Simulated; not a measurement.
# Rh4Si4Ta4, PBE: a self-consistent calculation at fixed positions

Program: an electronic-structure code (development build), plane waves with its own PAW datasets. The cell is a known structure type with other elements put in, then strained and with its atoms displaced. It was generated, and needn't be a real material.

## Input

Lengths are in Å, energies in eV and positions fractional. Keys for the starting density, mixing and convergence are left out.

```yaml
crystal:
  lattice:
    - [6.363794, -0.004157, -0.002973]
    - [-0.00244, 3.725526, 0.011227]
    - [-0.003396, 0.021845, 7.258336]
  atoms:
    - { symbol: Rh, position: [0.149783, 0.230621, 0.57289] }
    - { symbol: Rh, position: [0.362173, 0.753796, 0.085058] }
    - { symbol: Rh, position: [0.643476, 0.268364, 0.926924] }
    - { symbol: Rh, position: [0.847104, 0.767647, 0.439239] }
    - { symbol: Si, position: [0.766822, 0.270739, 0.619626] }
    - { symbol: Si, position: [0.711372, 0.76727, 0.141074] }
    - { symbol: Si, position: [0.271891, 0.263578, 0.866577] }
    - { symbol: Si, position: [0.221292, 0.749662, 0.381666] }
    - { symbol: Ta, position: [0.040147, 0.260807, 0.152871] }
    - { symbol: Ta, position: [0.474239, 0.745202, 0.665603] }
    - { symbol: Ta, position: [0.519247, 0.255491, 0.343944] }
    - { symbol: Ta, position: [0.949449, 0.75968, 0.825396] }
kpoints:
  mp_grid: { grid: [3, 5, 3], shift: [0.0, 0.5, 0.0] }
magnetization:
  spin_polarized: false
scf:
  occupations: { method: fermi_dirac, width: 0.0566 }
  lower_state_search: "off"
hamiltonian:
  pseudopotentials: { kind: paw }
  xc: pbe
basis:
  ecutwfc: 420
```

## Result

- Free energy: -67892.5998 eV per cell, -5657.7166 eV per atom (its zero depends on the PAW datasets)
- Energy extrapolated to zero smearing: -67892.5791 eV per cell
- Valence electrons: 136
- k-points at the start of the run: 23
- Spin: not polarised

Electrons near each atom are the smooth valence density's integral over a sphere (radii in Å: Rh 1.40, Si 1.40, Ta 1.40). The spheres may overlap, only waves up to 11 Å⁻¹ are summed, and the values aren't ionic charges.

| Atom | Electrons |
|---|---|
| Rh 1 | 16.83 |
| Rh 2 | 16.78 |
| Rh 3 | 16.74 |
| Rh 4 | 16.82 |
| Si 5 | 4.40 |
| Si 6 | 4.22 |
| Si 7 | 4.17 |
| Si 8 | 4.29 |
| Ta 9 | 11.17 |
| Ta 10 | 11.31 |
| Ta 11 | 11.33 |
| Ta 12 | 11.21 |

Long-wave Fourier components of the smooth valence density, as the integral over the cell of the density times exp(-iG·r), in electrons:

| h k l | d, Å | Re | Im |
|---|---|---|---|
| 0 0 1 | 7.258 | -1.99 | 1.14 |
| 1 0 0 | 6.364 | -2.60 | 0.73 |
| 1 0 -1 | 4.787 | -8.68 | -1.59 |
| 1 0 1 | 4.783 | -14.8 | 1.94 |
| 0 1 0 | 3.725 | 0.96 | 0.10 |
| 0 0 2 | 3.629 | 15.3 | -2.86 |
| 0 1 1 | 3.322 | -3.40 | -1.39 |
| 0 1 -1 | 3.306 | -2.78 | -1.15 |
| 1 -1 0 | 3.217 | 5.39 | -0.32 |
| 1 1 0 | 3.213 | -0.28 | -1.63 |
| 2 0 0 | 3.182 | 8.59 | 0.89 |
| 1 0 -2 | 3.154 | 29.0 | 2.83 |
| 1 0 2 | 3.151 | -27.2 | 0.69 |
| 1 -1 -1 | 2.947 | -27.7 | -1.68 |

This state isn't known to be the ground state.
